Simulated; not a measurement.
# K2Cl6Fe2, r2SCAN: a self-consistent calculation at fixed positions

Program: an electronic-structure code (development build), plane waves with its own PAW datasets. The cell is a known structure type with other elements put in, at an estimated volume. It was generated, and needn't be a real material.

## Input

Lengths are in Å, energies in eV and positions fractional. Keys for the starting density, mixing and convergence are left out.

```yaml
crystal:
  lattice:
    - [3.543949, 6.138299, 0.0]
    - [-3.543949, 6.138299, 0.0]
    - [0.0, 0.0, 5.908211]
  atoms:
    - { symbol: K, position: [0.3333, 0.3334, 0.75] }
    - { symbol: K, position: [0.6666, 0.6667, 0.25] }
    - { symbol: Cl, position: [0.15754, 0.15754, 0.25] }
    - { symbol: Cl, position: [0.84246, 0.31508, 0.75] }
    - { symbol: Cl, position: [0.68492, 0.15754, 0.25] }
    - { symbol: Cl, position: [0.84246, 0.84246, 0.75] }
    - { symbol: Cl, position: [0.15754, 0.68492, 0.25] }
    - { symbol: Cl, position: [0.31508, 0.84246, 0.75] }
    - { symbol: Fe, position: [0.0, 0.0, 0.0] }
    - { symbol: Fe, position: [0.0, 0.0, 0.5] }
kpoints:
  mp_grid: { grid: [3, 3, 3], shift: [0.0, 0.0, 0.0] }
magnetization:
  spin_polarized: false
scf:
  occupations: { method: fermi_dirac }
  lower_state_search: "off"
hamiltonian:
  pseudopotentials: { kind: paw }
  xc: r2scan
basis:
  ecutwfc: 500
```

## Result

- Free energy: -18570.5106 eV per cell, -1857.0511 eV per atom (its zero depends on the PAW datasets)
- Energy extrapolated to zero smearing: -18570.5076 eV per cell
- Valence electrons: 92
- k-points at the start of the run: 8
- Spin: not polarised

Electrons near each atom are the smooth valence density's integral over a sphere (radii in Å: K 1.40, Cl 1.28, Fe 1.40). The spheres may overlap, only waves up to 11 Å⁻¹ are summed, and the values aren't ionic charges.

| Atom | Electrons |
|---|---|
| K 1 | 7.77 |
| K 2 | 7.77 |
| Cl 3 | 6.24 |
| Cl 4 | 6.24 |
| Cl 5 | 6.24 |
| Cl 6 | 6.24 |
| Cl 7 | 6.24 |
| Cl 8 | 6.24 |
| Fe 9 | 15.41 |
| Fe 10 | 15.41 |

Long-wave Fourier components of the smooth valence density, as the integral over the cell of the density times exp(-iG·r), in electrons:

| h k l | d, Å | Re | Im |
|---|---|---|---|
| 0 1 0 | 6.138 | 29.9 | 0.00 |
| 1 0 0 | 6.138 | 29.9 | 0.00 |
| 1 1 0 | 6.138 | 29.9 | 0.00 |
| 0 1 1 | 4.257 | 3.50 | 0.00 |
| 0 1 -1 | 4.257 | -3.50 | 0.00 |
| 1 0 1 | 4.257 | 3.50 | 0.00 |
| 1 0 -1 | 4.257 | -3.50 | 0.00 |
| 1 1 1 | 4.257 | -3.50 | 0.00 |
| 1 1 -1 | 4.257 | 3.50 | 0.00 |
| 1 -1 0 | 3.544 | 27.6 | 0.01 |
| 1 2 0 | 3.544 | 27.6 | 0.00 |
| 2 1 0 | 3.544 | 27.6 | 0.00 |
| 0 2 0 | 3.069 | 7.22 | 0.00 |
| 2 0 0 | 3.069 | 7.22 | 0.00 |

This state isn't known to be the ground state. Spin polarisation was switched off, and a magnetic state may lie much lower.
